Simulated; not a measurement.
# C2Cs2, a composed functional: a self-consistent calculation at fixed positions

Program: an electronic-structure code (development build), plane waves with its own PAW datasets. The cell is a crystal's, with a point defect. It was generated, and needn't be a real material.

## Input

Lengths are in Å, energies in eV and positions fractional. Keys for the starting density, mixing and convergence are left out.

```yaml
crystal:
  lattice:
    - [2.871673, 4.923907, 0.020278]
    - [-2.854656, 4.914083, 0.002714]
    - [0.017337, 0.013103, 5.606986]
  atoms:
    - { symbol: C, position: [0.98018, 0.99557, 0.395312] }
    - { symbol: C, position: [0.001159, 0.004997, 0.639765] }
    - { symbol: Cs, position: [0.305565, 0.346914, 0.239647] }
    - { symbol: Cs, position: [0.632353, 0.678741, 0.710983] }
kpoints:
  mp_grid: { grid: [4, 4, 3], shift: [0.5, 0.5, 0.0] }
magnetization:
  spin_polarized: false
scf:
  occupations: { method: fermi_dirac, width: 0.0179 }
  lower_state_search: "off"
hamiltonian:
  pseudopotentials: { kind: paw }
  xc:
    exchange: { pbe: { weight: 1.0, kappa: 0.521, mu: 0.138 } }
    correlation: { pbe: { weight: 1.0, beta: 0.0583 } }
basis:
  ecutwfc: 420
```

## Result

- Free energy: -11669.9851 eV per cell, -2917.4963 eV per atom (its zero depends on the PAW datasets)
- Energy extrapolated to zero smearing: -11669.9851 eV per cell
- Valence electrons: 26
- k-points at the start of the run: 24
- Spin: not polarised

Electrons near each atom are the smooth valence density's integral over a sphere (radii in Å: C 1.06, Cs 1.40). The spheres may overlap, only waves up to 11 Å⁻¹ are summed, and the values aren't ionic charges.

| Atom | Electrons |
|---|---|
| C 1 | 3.81 |
| C 2 | 3.81 |
| Cs 3 | 6.67 |
| Cs 4 | 6.68 |

Long-wave Fourier components of the smooth valence density, as its integral over the cell times exp(-iG·r), in electrons:

| h k l | d, Å | Re | Im |
|---|---|---|---|
| 0 0 1 | 5.607 | -6.20 | 0.41 |
| 1 0 0 | 4.956 | 1.24 | -0.73 |
| 0 1 0 | 4.942 | 1.33 | 0.45 |
| 1 1 0 | 4.919 | 1.59 | -0.22 |
| 1 0 1 | 3.728 | -10.2 | -2.19 |
| 0 1 -1 | 3.713 | 3.45 | -2.24 |
| 1 1 1 | 3.706 | 4.03 | 2.27 |
| 0 1 1 | 3.702 | -10.8 | -0.11 |
| 1 0 -1 | 3.699 | 3.45 | -0.42 |
| 1 1 -1 | 3.689 | -11.4 | -0.42 |
| 1 -1 0 | 2.863 | 9.54 | 1.72 |
| 2 1 0 | 2.850 | 9.31 | 2.10 |
| 1 2 0 | 2.841 | 9.56 | 0.42 |
| 0 0 2 | 2.803 | -4.79 | -1.56 |

This state isn't known to be the ground state.
